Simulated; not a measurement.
# Os2Ga4, r2SCAN: a self-consistent calculation at fixed positions

Program: an electronic-structure code (development build), plane waves with its own PAW datasets. The cell is a known structure type with other elements put in, then strained and with its atoms displaced. It was generated, and needn't be a real material.

## Input

Lengths are in Å, energies in eV and positions fractional. Keys for the starting density, mixing and convergence are left out.

```yaml
crystal:
  lattice:
    - [5.561811, 0.000681, -0.009744]
    - [0.000417, 3.511053, 0.009837]
    - [-0.008521, 0.014029, 5.034992]
  atoms:
    - { symbol: Os, position: [0.261476, 0.247237, 0.159338] }
    - { symbol: Os, position: [0.767468, 0.714641, 0.816776] }
    - { symbol: Ga, position: [0.06303, 0.331571, 0.636571] }
    - { symbol: Ga, position: [0.460426, 0.215586, 0.639697] }
    - { symbol: Ga, position: [0.556186, 0.774963, 0.374774] }
    - { symbol: Ga, position: [0.948327, 0.732554, 0.346962] }
kpoints:
  mp_grid: { grid: [3, 5, 4], shift: [0.5, 0.0, 0.5] }
magnetization:
  spin_polarized: false
scf:
  occupations: { method: fermi_dirac }
  lower_state_search: "off"
hamiltonian:
  pseudopotentials: { kind: paw }
  xc: r2scan
basis:
  ecutwfc: 500
```

## Result

- Free energy: -37952.1194 eV per cell, -6325.3532 eV per atom (its zero depends on the PAW datasets)
- Energy extrapolated to zero smearing: -37952.0857 eV per cell
- Valence electrons: 84
- k-points at the start of the run: 30
- Spin: not polarised

Electrons near each atom are the smooth valence density's integral over a sphere (radii in Å: Os 1.40, Ga 1.40). The spheres may overlap, only waves up to 11 Å⁻¹ are summed, and the values aren't ionic charges.

| Atom | Electrons |
|---|---|
| Os 1 | 14.70 |
| Os 2 | 14.85 |
| Ga 3 | 12.82 |
| Ga 4 | 12.75 |
| Ga 5 | 12.82 |
| Ga 6 | 12.73 |

Long-wave Fourier components of the smooth valence density, as its integral over the cell times exp(-iG·r), in electrons:

| h k l | d, Å | Re | Im |
|---|---|---|---|
| 1 0 0 | 5.562 | 0.08 | 0.34 |
| 0 0 1 | 5.035 | -16.5 | 0.89 |
| 1 0 -1 | 3.739 | 10.8 | -1.81 |
| 1 0 1 | 3.726 | -7.87 | -1.50 |
| 0 1 0 | 3.511 | -4.41 | 1.05 |
| 1 1 0 | 2.969 | -37.3 | 2.30 |
| 1 -1 0 | 2.969 | 20.3 | -3.79 |
| 0 1 1 | 2.888 | 11.3 | -5.86 |
| 0 1 -1 | 2.872 | -10.3 | 2.03 |
| 2 0 0 | 2.781 | 10.9 | 0.60 |
| 1 -1 -1 | 2.565 | 4.13 | 0.41 |
| 1 1 1 | 2.561 | 4.99 | -3.31 |
| 1 1 -1 | 2.554 | 4.32 | 1.87 |
| 1 -1 1 | 2.550 | 6.04 | -5.42 |

This state isn't known to be the ground state.
